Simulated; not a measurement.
# Co4N2, PBE: a self-consistent calculation at fixed positions

Program: an electronic-structure code (development build), plane waves with its own PAW datasets. The cell matches entry 1528414 of the Crystallography Open Database, at 1.037 times its volume per atom.

## Input

Lengths are in Å, energies in eV and positions fractional. Keys for the starting density, mixing and convergence are left out.

```yaml
crystal:
  lattice:
    - [2.888397, 0.0, 0.0]
    - [0.0, 4.661925, 0.0]
    - [0.0, 0.0, 4.397429]
  atoms:
    - { symbol: Co, position: [0.0, 0.325, 0.261] }
    - { symbol: Co, position: [0.5, 0.175, 0.761] }
    - { symbol: Co, position: [0.0, 0.675, 0.739] }
    - { symbol: Co, position: [0.5, 0.825, 0.239] }
    - { symbol: "N", position: [0.0, 0.0, 0.0] }
    - { symbol: "N", position: [0.5, 0.5, 0.5] }
kpoints:
  mp_grid: { grid: [6, 4, 4], shift: [0.0, 0.5, 0.5] }
magnetization:
  spin_polarized: false
scf:
  occupations: { method: fermi_dirac }
  lower_state_search: "off"
hamiltonian:
  pseudopotentials: { kind: paw }
  xc: pbe
basis:
  ecutwfc: 420
```

## Result

- Free energy: -21271.9097 eV per cell, -3545.3183 eV per atom (its zero depends on the PAW datasets)
- Energy extrapolated to zero smearing: -21271.8060 eV per cell
- Valence electrons: 78
- k-points at the start of the run: 16
- Spin: not polarised

Electrons near each atom are the smooth valence density's integral over a sphere (radii in Å: Co 1.39, N 1.02). The spheres may overlap, only waves up to 11 Å⁻¹ are summed, and the values aren't ionic charges.

| Atom | Electrons |
|---|---|
| Co 1 | 17.21 |
| Co 2 | 17.21 |
| Co 3 | 17.21 |
| Co 4 | 17.21 |
| N 5 | 5.03 |
| N 6 | 5.03 |

Long-wave Fourier components of the smooth valence density, as its integral over the cell times exp(-iG·r), in electrons:

| h k l | d, Å | Re | Im |
|---|---|---|---|
| 0 1 1 | 3.199 | 8.41 | 0.00 |
| 0 1 -1 | 3.199 | 8.41 | 0.00 |
| 1 1 0 | 2.455 | -14.8 | 0.00 |
| 1 -1 0 | 2.455 | -14.8 | 0.00 |
| 1 0 1 | 2.414 | 2.28 | 0.00 |
| 1 0 -1 | 2.414 | 2.28 | 0.00 |
| 0 2 0 | 2.331 | -20.2 | 0.00 |
| 0 0 2 | 2.199 | -36.2 | 0.00 |
| 1 1 1 | 2.144 | -36.1 | 0.00 |
| 1 1 -1 | 2.144 | 36.1 | 0.00 |
| 1 -1 1 | 2.144 | 36.1 | 0.00 |
| 1 -1 -1 | 2.144 | -36.1 | 0.00 |
| 0 2 1 | 2.059 | 31.7 | 0.00 |
| 0 2 -1 | 2.059 | -31.7 | 0.00 |

This state isn't known to be the ground state.
